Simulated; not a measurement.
# Ge4Cs8F24Hg, r2SCAN: a self-consistent calculation at fixed positions

Program: an electronic-structure code (development build), plane waves with its own PAW datasets. The cell is a crystal's, with a point defect. It was generated, and needn't be a real material.

## Input

Lengths are in Å, energies in eV and positions fractional. Keys for the starting density, mixing and convergence are left out.

```yaml
crystal:
  lattice:
    - [-4.507237, 9.224106, 4.402472]
    - [4.625456, -4.766668, 9.232394]
    - [4.609642, 4.680775, -0.035039]
  atoms:
    - { symbol: Ge, position: [0.003387, 0.001134, 0.004534] }
    - { symbol: Ge, position: [0.992312, 0.528393, 0.504356] }
    - { symbol: Ge, position: [0.510128, 0.749692, 0.766744] }
    - { symbol: Ge, position: [0.52047, 0.244451, 0.230447] }
    - { symbol: Cs, position: [0.127146, 0.171811, 0.468219] }
    - { symbol: Cs, position: [0.125724, 0.697241, 0.947155] }
    - { symbol: Cs, position: [0.623364, 0.934065, 0.219677] }
    - { symbol: Cs, position: [0.629086, 0.436668, 0.697194] }
    - { symbol: Cs, position: [0.371909, 0.547733, 0.335377] }
    - { symbol: Cs, position: [0.378619, 0.070998, 0.804444] }
    - { symbol: Cs, position: [0.848255, 0.286239, 0.069091] }
    - { symbol: Cs, position: [0.867232, 0.804725, 0.543361] }
    - { symbol: F, position: [0.397439, 0.800453, 0.986693] }
    - { symbol: F, position: [0.391521, 0.301643, 0.513223] }
    - { symbol: F, position: [0.910371, 0.05821, 0.254002] }
    - { symbol: F, position: [0.904492, 0.563021, 0.769427] }
    - { symbol: F, position: [0.093354, 0.438412, 0.67835] }
    - { symbol: F, position: [0.099047, 0.938024, 0.156853] }
    - { symbol: F, position: [0.58153, 0.691852, 0.878305] }
    - { symbol: F, position: [0.589631, 0.20574, 0.436479] }
    - { symbol: F, position: [0.106822, 0.4491, 0.251294] }
    - { symbol: F, position: [0.096046, 0.942895, 0.752565] }
    - { symbol: F, position: [0.603286, 0.704125, 0.473183] }
    - { symbol: F, position: [0.613712, 0.19128, 0.009552] }
    - { symbol: F, position: [0.401488, 0.817348, 0.600956] }
    - { symbol: F, position: [0.408852, 0.313344, 0.121907] }
    - { symbol: F, position: [0.906699, 0.050257, 0.863086] }
    - { symbol: F, position: [0.912819, 0.552084, 0.351654] }
    - { symbol: F, position: [0.087471, 0.152235, 0.953097] }
    - { symbol: F, position: [0.094536, 0.655313, 0.462231] }
    - { symbol: F, position: [0.598404, 0.891005, 0.70274] }
    - { symbol: F, position: [0.595739, 0.413747, 0.222425] }
    - { symbol: F, position: [0.395114, 0.584694, 0.78763] }
    - { symbol: F, position: [0.410089, 0.091155, 0.306396] }
    - { symbol: F, position: [0.907531, 0.353897, 0.558591] }
    - { symbol: F, position: [0.920989, 0.855687, 0.032266] }
    - { symbol: Hg, position: [0.201559, 0.878603, 0.323116] }
kpoints:
  mp_grid: { grid: [2, 2, 3], shift: [0.0, 0.5, 0.5] }
magnetization:
  spin_polarized: false
scf:
  occupations: { method: fermi_dirac }
  lower_state_search: "off"
hamiltonian:
  pseudopotentials: { kind: paw }
  xc: r2scan
basis:
  ecutwfc: 500
```

## Result

- Free energy: -95988.7415 eV per cell, -2594.2903 eV per atom (its zero depends on the PAW datasets)
- Energy extrapolated to zero smearing: -95988.7414 eV per cell
- Valence electrons: 316
- k-points at the start of the run: 6
- Spin: not polarised

Electrons near each atom are the smooth valence density's integral over a sphere (radii in Å: Ge 1.40, Cs 1.40, F 0.96, Hg 1.40). The spheres may overlap, only waves up to 11 Å⁻¹ are summed, and the values aren't ionic charges.

| Atom | Electrons |
|---|---|
| Ge 1 | 15.26 |
| Ge 2 | 15.59 |
| Ge 3 | 16.17 |
| Ge 4 | 14.35 |
| Cs 5 | 6.68 |
| Cs 6 | 6.68 |
| Cs 7 | 6.67 |
| Cs 8 | 6.68 |
| Cs 9 | 6.67 |
| Cs 10 | 6.67 |
| Cs 11 | 6.68 |
| Cs 12 | 6.69 |
| F 13 | 6.78 |
| F 14 | 6.69 |
| F 15 | 6.76 |
| F 16 | 6.75 |
| F 17 | 6.66 |
| F 18 | 6.82 |
| F 19 | 7.05 |
| F 20 | 6.74 |
| F 21 | 6.68 |
| F 22 | 6.76 |
| F 23 | 6.71 |
| F 24 | 6.82 |
| F 25 | 6.69 |
| F 26 | 6.71 |
| F 27 | 6.79 |
| F 28 | 6.92 |
| F 29 | 6.77 |
| F 30 | 6.88 |
| F 31 | 6.83 |
| F 32 | 6.70 |
| F 33 | 6.69 |
| F 34 | 6.71 |
| F 35 | 6.69 |
| F 36 | 6.83 |
| Hg 37 | 18.75 |

Long-wave Fourier components of the smooth valence density, as its integral over the cell times exp(-iG·r), in electrons:

| h k l | d, Å | Re | Im |
|---|---|---|---|
| 0 1 0 | 11.155 | 15.5 | 15.8 |
| 1 0 0 | 10.443 | 6.17 | -16.6 |
| 1 -1 0 | 8.490 | -8.07 | -20.4 |
| 1 1 0 | 6.978 | 20.0 | -5.71 |
| 1 0 1 | 6.277 | -12.0 | 3.87 |
| 0 0 1 | 6.255 | -9.48 | -13.1 |
| 1 -1 1 | 5.651 | -13.4 | 18.4 |
| 0 2 0 | 5.578 | 0.67 | 14.0 |
| 0 1 1 | 5.558 | 6.16 | -20.1 |
| 1 -2 0 | 5.372 | 67.6 | -4.45 |
| 0 1 -1 | 5.359 | 75.6 | 5.68 |
| 1 1 1 | 5.306 | 87.6 | -15.2 |
| 2 0 0 | 5.221 | 86.0 | -14.3 |
| 2 -1 0 | 5.126 | -14.2 | -4.22 |

This state isn't known to be the ground state.
